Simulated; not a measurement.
# Na2Fe2F5Cl, LDA: a self-consistent calculation at fixed positions

Program: an electronic-structure code (development build), plane waves with its own PAW datasets. The cell is a crystal's, with a point defect. It was generated, and needn't be a real material.

## Input

Lengths are in Å, energies in eV and positions fractional. Keys for the starting density, mixing and convergence are left out.

```yaml
crystal:
  lattice:
    - [3.290449, 0.004582, -0.09075]
    - [1.63777, -5.278388, -0.059517]
    - [0.215723, -0.020664, -7.810568]
  atoms:
    - { symbol: Na, position: [0.756836, 0.526621, 0.7391] }
    - { symbol: Na, position: [0.217239, 0.492284, 0.261248] }
    - { symbol: Fe, position: [0.062187, 0.007787, 0.989583] }
    - { symbol: Fe, position: [0.013747, 0.98622, 0.503842] }
    - { symbol: F, position: [0.102046, 0.843446, 0.731537] }
    - { symbol: F, position: [0.936284, 0.164186, 0.248042] }
    - { symbol: F, position: [0.632625, 0.731457, 0.045671] }
    - { symbol: F, position: [0.409026, 0.227476, 0.55697] }
    - { symbol: Cl, position: [0.361274, 0.255232, 0.956014] }
    - { symbol: F, position: [0.602939, 0.769914, 0.444489] }
kpoints:
  mp_grid: { grid: [6, 4, 3], shift: [0.0, 0.0, 0.0] }
magnetization:
  spin_polarized: false
scf:
  occupations: { method: fermi_dirac, width: 0.03 }
hamiltonian:
  pseudopotentials: { kind: paw }
  xc: lda
basis:
  ecutwfc: 420
```

## Result

- Free energy: -16787.4740 eV per cell, -1678.7474 eV per atom (its zero depends on the PAW datasets)
- Energy extrapolated to zero smearing: -16787.4617 eV per cell
- Valence electrons: 92
- k-points at the start of the run: 38
- Spin: not polarised

Electrons near each atom are the smooth valence density's integral over a sphere (radii in Å: Na 1.40, Fe 1.40, F 0.96, Cl 1.28). The spheres may overlap, only waves up to 11 Å⁻¹ are summed, and the values aren't ionic charges.

| Atom | Electrons |
|---|---|
| Na 1 | 8.28 |
| Na 2 | 8.27 |
| Fe 3 | 15.99 |
| Fe 4 | 15.63 |
| F 5 | 6.66 |
| F 6 | 6.63 |
| F 7 | 6.62 |
| F 8 | 6.63 |
| Cl 9 | 6.57 |
| F 10 | 6.65 |

Long-wave Fourier components of the smooth valence density, as its integral over the cell times exp(-iG·r), in electrons:

| h k l | d, Å | Re | Im |
|---|---|---|---|
| 0 0 1 | 7.802 | -1.99 | 1.13 |
| 0 1 0 | 5.281 | 20.1 | 2.11 |
| 0 1 1 | 4.384 | -6.46 | 0.27 |
| 0 1 -1 | 4.362 | 3.05 | -3.17 |
| 0 0 2 | 3.901 | 17.3 | -1.42 |
| 0 1 2 | 3.146 | 30.1 | 1.88 |
| 1 0 0 | 3.141 | 18.3 | -4.82 |
| 1 1 0 | 3.135 | 14.7 | -8.01 |
| 0 1 -2 | 3.129 | 31.8 | 1.09 |
| 1 0 1 | 2.967 | -2.08 | -2.36 |
| 1 1 1 | 2.966 | 3.14 | -4.76 |
| 1 0 -1 | 2.863 | 4.82 | -1.35 |
| 1 1 -1 | 2.856 | -3.98 | -9.25 |
| 0 2 0 | 2.640 | 11.1 | -1.75 |

This state isn't known to be the ground state.
